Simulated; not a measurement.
# Ca4H4I4, r2SCAN: a self-consistent calculation at fixed positions

Program: an electronic-structure code (development build), plane waves with its own PAW datasets. The cell is a slab in vacuum. It was generated, and needn't be a real material.

## Input

Lengths are in Å, energies in eV and positions fractional. Keys for the starting density, mixing and convergence are left out.

```yaml
crystal:
  lattice:
    - [4.082834, 0.0, 0.0]
    - [-0.085839, 4.077634, 0.0]
    - [0.0, 0.0, 30.649723]
  atoms:
    - { symbol: Ca, position: [0.518455, 0.032892, 0.121529] }
    - { symbol: Ca, position: [0.464443, 0.930602, 0.408714] }
    - { symbol: Ca, position: [0.989552, 0.500623, 0.025434] }
    - { symbol: Ca, position: [0.966097, 0.472933, 0.316869] }
    - { symbol: H, position: [0.009838, 0.987102, 0.067281] }
    - { symbol: H, position: [0.984381, 0.959804, 0.367972] }
    - { symbol: H, position: [0.465232, 0.499333, 0.069927] }
    - { symbol: H, position: [0.481965, 0.462813, 0.361797] }
    - { symbol: I, position: [0.484242, 0.004357, 0.265791] }
    - { symbol: I, position: [0.498013, 0.976009, 0.564526] }
    - { symbol: I, position: [0.020861, 0.465033, 0.16856] }
    - { symbol: I, position: [0.962933, 0.413907, 0.461295] }
kpoints:
  mp_grid: { grid: [5, 5, 1], shift: [0.0, 0.0, 0.0] }
magnetization:
  spin_polarized: false
scf:
  occupations: { method: gaussian, width: 0.0293 }
  lower_state_search: "off"
hamiltonian:
  pseudopotentials: { kind: paw }
  xc: r2scan
basis:
  ecutwfc: 500
```

## Result

- Free energy: -37472.9888 eV per cell, -3122.7491 eV per atom (its zero depends on the PAW datasets)
- Energy extrapolated to zero smearing: -37472.9859 eV per cell
- Valence electrons: 112
- k-points at the start of the run: 13
- Spin: not polarised

Electrons near each atom are the smooth valence density's integral over a sphere (radii in Å: Ca 1.40, H 0.66, I 1.40). The spheres may overlap, only waves up to 11 Å⁻¹ are summed, and the values aren't ionic charges.

| Atom | Electrons |
|---|---|
| Ca 1 | 8.31 |
| Ca 2 | 8.31 |
| Ca 3 | 8.26 |
| Ca 4 | 8.31 |
| H 5 | 0.63 |
| H 6 | 0.64 |
| H 7 | 0.63 |
| H 8 | 0.64 |
| I 9 | 15.17 |
| I 10 | 14.88 |
| I 11 | 15.17 |
| I 12 | 15.13 |

Long-wave Fourier components of the smooth valence density, as the integral over the cell of the density times exp(-iG·r), in electrons:

| h k l | d, Å | Re | Im |
|---|---|---|---|
| 0 0 1 | 30.650 | -20.4 | -54.1 |
| 0 0 2 | 15.325 | 9.34 | -11.4 |
| 0 0 3 | 10.217 | -14.5 | -0.24 |
| 0 0 4 | 7.662 | 4.34 | -5.52 |
| 0 0 5 | 6.130 | 2.34 | -0.08 |
| 0 0 6 | 5.108 | -5.36 | 12.3 |
| 0 0 7 | 4.378 | 37.5 | -12.6 |
| 1 0 0 | 4.082 | -0.33 | 0.75 |
| 0 1 0 | 4.078 | 1.27 | -7.30 |
| 1 0 1 | 4.046 | 10.6 | -7.03 |
| 1 0 -1 | 4.046 | 12.4 | 3.23 |
| 0 1 1 | 4.042 | -17.9 | 5.28 |
| 0 1 -1 | 4.042 | -6.92 | -4.61 |
| 1 0 2 | 3.944 | 5.35 | 8.26 |

This state isn't known to be the ground state.
